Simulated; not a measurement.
# Ga6Co4AlMn2, PBE: a self-consistent calculation at fixed positions

Program: an electronic-structure code (development build), plane waves with its own PAW datasets. The cell is a stack of two films. It was generated, and needn't be a real material.

## Input

Lengths are in Å, energies in eV and positions fractional. Keys for the starting density, mixing and convergence are left out.

```yaml
crystal:
  lattice:
    - [3.77742, 0.003869, -0.038959]
    - [-0.003224, -3.097509, 0.070202]
    - [-0.160498, -0.347097, 15.293261]
  atoms:
    - { symbol: Ga, position: [0.9082, 0.920744, 0.083818] }
    - { symbol: Ga, position: [0.375333, 0.029498, 0.205268] }
    - { symbol: Ga, position: [0.951514, 0.938211, 0.34939] }
    - { symbol: Ga, position: [0.411464, 0.972027, 0.459091] }
    - { symbol: Co, position: [0.347718, 0.435334, 0.063628], spin: -4.81 }
    - { symbol: Co, position: [0.983976, 0.452313, 0.216536], spin: 4.81 }
    - { symbol: Co, position: [0.40956, 0.528156, 0.350182], spin: -4.81 }
    - { symbol: Co, position: [0.878448, 0.425345, 0.485483], spin: -4.81 }
    - { symbol: Al, position: [0.394098, 0.164853, 0.904501] }
    - { symbol: Ga, position: [0.350297, 0.133731, 0.746119] }
    - { symbol: Ga, position: [0.842061, 0.143299, 0.67441] }
    - { symbol: Mn, position: [0.317969, 0.487976, 0.6317], spin: 2.0 }
    - { symbol: Mn, position: [0.817116, 0.586142, 0.80855], spin: -2.0 }
kpoints:
  mp_grid: { grid: [5, 6, 2], shift: [0.5, 0.0, 0.5] }
magnetization:
  spin_polarized: true
scf:
  occupations: { method: gaussian, width: 0.1282 }
  lower_state_search: "off"
hamiltonian:
  pseudopotentials: { kind: paw }
  xc: pbe
basis:
  ecutwfc: 420
```

## Result

- Free energy: -51532.3373 eV per cell, -3964.0259 eV per atom (its zero depends on the PAW datasets)
- Valence electrons: 179
- Spin: collinear
- Total spin moment of the cell: about -1.2 μB

Electrons near each atom are the smooth valence density's integral over a sphere (radii in Å: Ga 1.40, Co 1.39, Al 1.40, Mn 1.40). The spheres may overlap, only waves up to 11 Å⁻¹ are summed, and the values aren't ionic charges. The spin moments are the program's own, from other spheres that don't overlap.

| Atom | Electrons | Spin moment, μB |
|---|---|---|
| Ga 1 | 12.39 | 0.01 |
| Ga 2 | 12.83 | 0.00 |
| Ga 3 | 12.76 | 0.00 |
| Ga 4 | 12.69 | 0.00 |
| Co 5 | 16.75 | -0.53 |
| Co 6 | 17.29 | 0.00 |
| Co 7 | 17.28 | -0.01 |
| Co 8 | 16.76 | -0.41 |
| Al 9 | 2.01 | 0.05 |
| Ga 10 | 13.32 | 0.01 |
| Ga 11 | 13.01 | -0.01 |
| Mn 12 | 14.98 | 2.18 |
| Mn 13 | 14.53 | -2.71 |

Long-wave Fourier components of the smooth valence density, as its integral over the cell times exp(-iG·r), in electrons:

| h k l | d, Å | Re | Im |
|---|---|---|---|
| 0 0 1 | 15.279 | -21.4 | -20.0 |
| 0 0 2 | 7.639 | -20.0 | -12.3 |
| 0 0 3 | 5.093 | 0.80 | -34.7 |
| 0 0 4 | 3.820 | 2.55 | -2.03 |
| 1 0 0 | 3.777 | 5.27 | -12.2 |
| 1 0 -1 | 3.684 | 14.8 | 3.19 |
| 1 0 1 | 3.649 | -9.92 | -7.76 |
| 1 0 -2 | 3.414 | 6.40 | 6.43 |
| 1 0 2 | 3.358 | -17.1 | -2.74 |
| 0 1 0 | 3.095 | -20.9 | -14.7 |
| 1 0 -3 | 3.064 | -13.6 | -26.3 |
| 0 1 1 | 3.061 | 11.1 | 5.28 |
| 0 0 5 | 3.056 | 0.64 | -25.5 |
| 0 1 -1 | 3.007 | -6.14 | 3.25 |

This state isn't known to be the ground state.
